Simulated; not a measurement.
# Ru2Ge2Nd, PBE +U: a self-consistent calculation at fixed positions

Program: an electronic-structure code (development build), plane waves with its own PAW datasets. The cell is strained, with displaced atoms. It was generated, and needn't be a real material.

## Input

Lengths are in Å, energies in eV and positions fractional. Keys for the starting density, mixing and convergence are left out.

```yaml
crystal:
  lattice:
    - [0.117805, 4.334631, -0.063601]
    - [4.243451, 0.117805, -0.049]
    - [2.237604, 2.30017, -5.092917]
  atoms:
    - { symbol: Ru, position: [0.759267, 0.3053, 0.494906], spin: 1.55 }
    - { symbol: Ru, position: [0.234727, 0.751192, 0.474852], spin: -1.55 }
    - { symbol: Ge, position: [0.367212, 0.423958, 0.208222] }
    - { symbol: Ge, position: [0.677793, 0.608564, 0.731254] }
    - { symbol: Nd, position: [0.923815, 0.944014, 0.062321], spin: -6.0 }
kpoints:
  mp_grid: { grid: [5, 5, 4], shift: [0.5, 0.0, 0.5] }
magnetization:
  spin_polarized: true
scf:
  occupations: { method: fermi_dirac, width: 0.0201 }
hamiltonian:
  pseudopotentials: { kind: paw }
  xc: pbe
  hubbard:
    projectors: all-electron-ortho-atomic
    sites: [{ species: Nd, l: f, u_eff: 3.06 }]
basis:
  ecutwfc: 420
```

## Result

- Free energy: -27678.8470 eV per cell, -5535.7694 eV per atom (its zero depends on the PAW datasets)
- Valence electrons: 74
- Spin: collinear
- Total spin moment of the cell: about -3.1 μB

Electrons near each atom are the smooth valence density's integral over a sphere (radii in Å: Ru 1.40, Ge 1.40, Nd 1.40). The spheres may overlap, only waves up to 11 Å⁻¹ are summed, and the values aren't ionic charges. The spin moments are the program's own, from other spheres that don't overlap.

| Atom | Electrons | Spin moment, μB |
|---|---|---|
| Ru 1 | 15.38 | 0.04 |
| Ru 2 | 15.35 | 0.03 |
| Ge 3 | 13.44 | 0.00 |
| Ge 4 | 13.72 | 0.00 |
| Nd 5 | 11.58 | -3.02 |

Eigenvalues of the Hubbard occupation matrices (spin up; spin down):

- Nd 5 4f: 0.01 0.01 0.01 0.01 0.01 0.01 0.02; 0.02 0.03 0.03 0.04 0.99 1.00 1.00

Long-wave Fourier components of the smooth valence density, as the integral over the cell of the density times exp(-iG·r), in electrons:

| h k l | d, Å | Re | Im |
|---|---|---|---|
| 0 0 1 | 5.034 | -15.2 | -6.15 |
| 1 0 1 | 4.018 | -13.9 | -0.56 |
| 0 1 1 | 3.937 | 0.81 | -1.96 |
| 1 0 0 | 3.936 | -2.74 | 5.77 |
| 0 1 0 | 3.876 | -14.2 | 5.56 |
| 1 1 1 | 3.114 | 6.85 | 3.10 |
| 1 -1 0 | 2.949 | 5.37 | -3.66 |
| 1 1 2 | 2.692 | 24.0 | 1.09 |
| 1 0 2 | 2.689 | 16.4 | 0.94 |
| 0 1 2 | 2.659 | 12.9 | 1.32 |
| 1 0 -1 | 2.616 | 16.4 | -0.45 |
| 1 1 0 | 2.606 | 19.8 | 1.26 |
| 0 1 -1 | 2.604 | 13.9 | 0.61 |
| 1 -1 1 | 2.549 | 28.3 | 4.59 |

This state isn't known to be the ground state. An open f shell has many self-consistent states, and a run often ends in a higher one.
